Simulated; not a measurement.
# Eu3TaO6, PBE: a self-consistent calculation at fixed positions

Program: an electronic-structure code (development build), plane waves with its own PAW datasets. The cell matches entry 1534530 of the Crystallography Open Database, at 1.007 times its volume per atom.

## Input

Lengths are in Å, energies in eV and positions fractional. Keys for the starting density, mixing and convergence are left out.

```yaml
crystal:
  lattice:
    - [0.0, 4.164209, 4.164209]
    - [4.164209, 0.0, 4.164209]
    - [4.164209, 4.164209, 0.0]
  atoms:
    - { symbol: Eu, position: [0.5, 0.5, 0.5] }
    - { symbol: Ta, position: [0.0, 0.0, 0.0] }
    - { symbol: O, position: [0.75, 0.25, 0.25] }
    - { symbol: O, position: [0.25, 0.75, 0.25] }
    - { symbol: O, position: [0.25, 0.75, 0.75] }
    - { symbol: O, position: [0.75, 0.25, 0.75] }
    - { symbol: O, position: [0.25, 0.25, 0.75] }
    - { symbol: O, position: [0.75, 0.75, 0.25] }
    - { symbol: Eu, position: [0.25, 0.25, 0.25] }
    - { symbol: Eu, position: [0.75, 0.75, 0.75] }
kpoints:
  mp_grid: { grid: [4, 4, 4], shift: [0.0, 0.0, 0.0] }
magnetization:
  spin_polarized: false
scf:
  occupations: { method: fermi_dirac }
  lower_state_search: "off"
hamiltonian:
  pseudopotentials: { kind: paw }
  xc: pbe
basis:
  ecutwfc: 420
```

## Result

- Free energy: -39628.7679 eV per cell, -3962.8768 eV per atom (its zero depends on the PAW datasets)
- Energy extrapolated to zero smearing: -39627.6599 eV per cell
- Valence electrons: 100
- k-points at the start of the run: 8
- Spin: not polarised

Electrons near each atom are the smooth valence density's integral over a sphere (radii in Å: Eu 1.40, Ta 1.40, O 0.95). The spheres may overlap, only waves up to 11 Å⁻¹ are summed, and the values aren't ionic charges.

| Atom | Electrons |
|---|---|
| Eu 1 | 15.68 |
| Ta 2 | 11.45 |
| O 3 | 5.71 |
| O 4 | 5.71 |
| O 5 | 5.71 |
| O 6 | 5.71 |
| O 7 | 5.71 |
| O 8 | 5.71 |
| Eu 9 | 14.66 |
| Eu 10 | 14.66 |

Long-wave Fourier components of the smooth valence density, as its integral over the cell times exp(-iG·r), in electrons:

| h k l | d, Å | Re | Im |
|---|---|---|---|
| 0 0 1 | 4.808 | -3.71 | 0.00 |
| 0 1 0 | 4.808 | -3.71 | 0.00 |
| 1 0 0 | 4.808 | -3.71 | 0.00 |
| 1 1 1 | 4.808 | -3.71 | 0.00 |
| 0 1 1 | 4.164 | 7.13 | 0.00 |
| 1 0 1 | 4.164 | 7.13 | 0.00 |
| 1 1 0 | 4.164 | 7.13 | 0.00 |
| 1 2 1 | 2.945 | 26.0 | 0.00 |
| 2 1 1 | 2.945 | 26.0 | 0.00 |
| 0 1 -1 | 2.945 | 26.0 | 0.00 |
| 1 0 -1 | 2.945 | 26.0 | 0.00 |
| 1 1 2 | 2.945 | 26.0 | 0.00 |
| 1 -1 0 | 2.945 | 26.0 | 0.00 |
| 0 1 2 | 2.511 | -2.90 | 0.00 |

This state isn't known to be the ground state.
